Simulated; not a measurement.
# Cd2Ho, r2SCAN: a self-consistent calculation at fixed positions

Program: an electronic-structure code (development build), plane waves with its own PAW datasets. The cell is a known structure type with other elements put in, then strained and with its atoms displaced. It was generated, and needn't be a real material.

## Input

Lengths are in Å, energies in eV and positions fractional. Keys for the starting density, mixing and convergence are left out.

```yaml
crystal:
  lattice:
    - [4.978679, 0.040314, 0.096819]
    - [-2.454426, 4.20094, -0.017289]
    - [0.066139, 0.024548, 3.450506]
  atoms:
    - { symbol: Cd, position: [0.296416, 0.596929, 0.490343] }
    - { symbol: Cd, position: [0.699676, 0.324527, 0.586316] }
    - { symbol: Ho, position: [0.972642, 0.999953, 0.934439] }
kpoints:
  mp_grid: { grid: [4, 4, 5], shift: [0.5, 0.0, 0.0] }
magnetization:
  spin_polarized: false
scf:
  occupations: { method: methfessel_paxton, width: 0.2534 }
hamiltonian:
  pseudopotentials: { kind: paw }
  xc: r2scan
basis:
  ecutwfc: 500
```

## Result

- Free energy: -27864.5911 eV per cell, -9288.1970 eV per atom (its zero depends on the PAW datasets)
- Energy extrapolated to zero smearing: -27864.5516 eV per cell
- Valence electrons: 61
- k-points at the start of the run: 40
- Spin: not polarised

Electrons near each atom are the smooth valence density's integral over a sphere (radii in Å: Cd 1.40, Ho 1.40). The spheres may overlap, only waves up to 11 Å⁻¹ are summed, and the values aren't ionic charges.

| Atom | Electrons |
|---|---|
| Cd 1 | 18.90 |
| Cd 2 | 18.92 |
| Ho 3 | 18.93 |

Long-wave Fourier components of the smooth valence density, as the integral over the cell of the density times exp(-iG·r), in electrons:

| h k l | d, Å | Re | Im |
|---|---|---|---|
| 1 0 0 | 4.316 | 6.47 | 2.71 |
| 1 -1 0 | 4.257 | -0.40 | 6.79 |
| 0 1 0 | 4.220 | -4.22 | -5.20 |
| 0 0 1 | 3.448 | -13.8 | 12.6 |
| 1 0 1 | 2.749 | 10.7 | 7.02 |
| 1 -1 1 | 2.714 | 27.2 | -1.72 |
| 0 1 1 | 2.689 | 32.5 | 5.16 |
| 0 1 -1 | 2.652 | 20.1 | -0.33 |
| 1 -1 -1 | 2.646 | 18.1 | -2.96 |
| 1 0 -1 | 2.643 | 25.5 | 0.52 |
| 2 -1 0 | 2.488 | 32.9 | -0.96 |
| 1 1 0 | 2.466 | 31.8 | 7.38 |
| 1 -2 0 | 2.433 | 31.1 | -8.37 |
| 2 0 0 | 2.158 | -6.75 | 3.08 |

This state isn't known to be the ground state. Spin polarisation was switched off, and a magnetic state may lie much lower.
